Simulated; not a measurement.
# NaF6Hf, a composed functional: a self-consistent calculation at fixed positions

Program: an electronic-structure code (development build), plane waves with its own PAW datasets. The cell is a known structure type with other elements put in, at an estimated volume. It was generated, and needn't be a real material.

## Input

Lengths are in Å, energies in eV and positions fractional. Keys for the starting density, mixing and convergence are left out.

```yaml
crystal:
  lattice:
    - [4.950602, 0.0, 0.0]
    - [-0.474497, 4.92781, 0.0]
    - [-0.474497, -0.522377, 4.900045]
  atoms:
    - { symbol: Na, position: [0.5, 0.5, 0.5] }
    - { symbol: F, position: [0.6789, 0.8036, 0.0813] }
    - { symbol: F, position: [0.0813, 0.6789, 0.8036] }
    - { symbol: F, position: [0.8036, 0.0813, 0.6789] }
    - { symbol: F, position: [0.3211, 0.1964, 0.9187] }
    - { symbol: F, position: [0.9187, 0.3211, 0.1964] }
    - { symbol: F, position: [0.1964, 0.9187, 0.3211] }
    - { symbol: Hf, position: [0.0, 0.0, 0.0] }
kpoints:
  mp_grid: { grid: [4, 4, 4], shift: [0.0, 0.0, 0.0] }
magnetization:
  spin_polarized: false
scf:
  occupations: { method: fermi_dirac }
  lower_state_search: "off"
hamiltonian:
  pseudopotentials: { kind: paw }
  xc: { exchange: { rpbe: 0.31, b88: 0.69 }, correlation: vwn5 }
basis:
  ecutwfc: 420
```

## Result

- Free energy: -22257.0305 eV per cell, -2782.1288 eV per atom (its zero depends on the PAW datasets)
- Energy extrapolated to zero smearing: -22256.8806 eV per cell
- Valence electrons: 77
- k-points at the start of the run: 14
- Spin: not polarised

Electrons near each atom are the smooth valence density's integral over a sphere (radii in Å: Na 1.40, F 0.96, Hf 1.40). The spheres may overlap, only waves up to 11 Å⁻¹ are summed, and the values aren't ionic charges.

| Atom | Electrons |
|---|---|
| Na 1 | 8.04 |
| F 2 | 6.76 |
| F 3 | 6.76 |
| F 4 | 6.76 |
| F 5 | 6.76 |
| F 6 | 6.76 |
| F 7 | 6.76 |
| Hf 8 | 25.66 |

Long-wave Fourier components of the smooth valence density, as its integral over the cell times exp(-iG·r), in electrons:

| h k l | d, Å | Re | Im |
|---|---|---|---|
| 1 0 0 | 4.900 | 23.9 | 0.00 |
| 0 0 1 | 4.900 | 23.9 | 0.00 |
| 0 1 0 | 4.900 | 23.9 | 0.00 |
| 1 0 -1 | 3.664 | 23.0 | 0.00 |
| 1 -1 0 | 3.664 | 23.0 | 0.00 |
| 0 1 -1 | 3.664 | 23.0 | 0.00 |
| 1 1 0 | 3.295 | 23.1 | 0.00 |
| 1 0 1 | 3.295 | 23.1 | 0.00 |
| 0 1 1 | 3.295 | 23.1 | 0.00 |
| 1 1 -1 | 2.935 | 15.2 | 0.00 |
| 1 -1 1 | 2.935 | 15.2 | 0.00 |
| 1 -1 -1 | 2.935 | 15.2 | 0.00 |
| 1 1 1 | 2.570 | -18.2 | 0.00 |
| 2 0 0 | 2.450 | 12.5 | 0.00 |

This state isn't known to be the ground state.
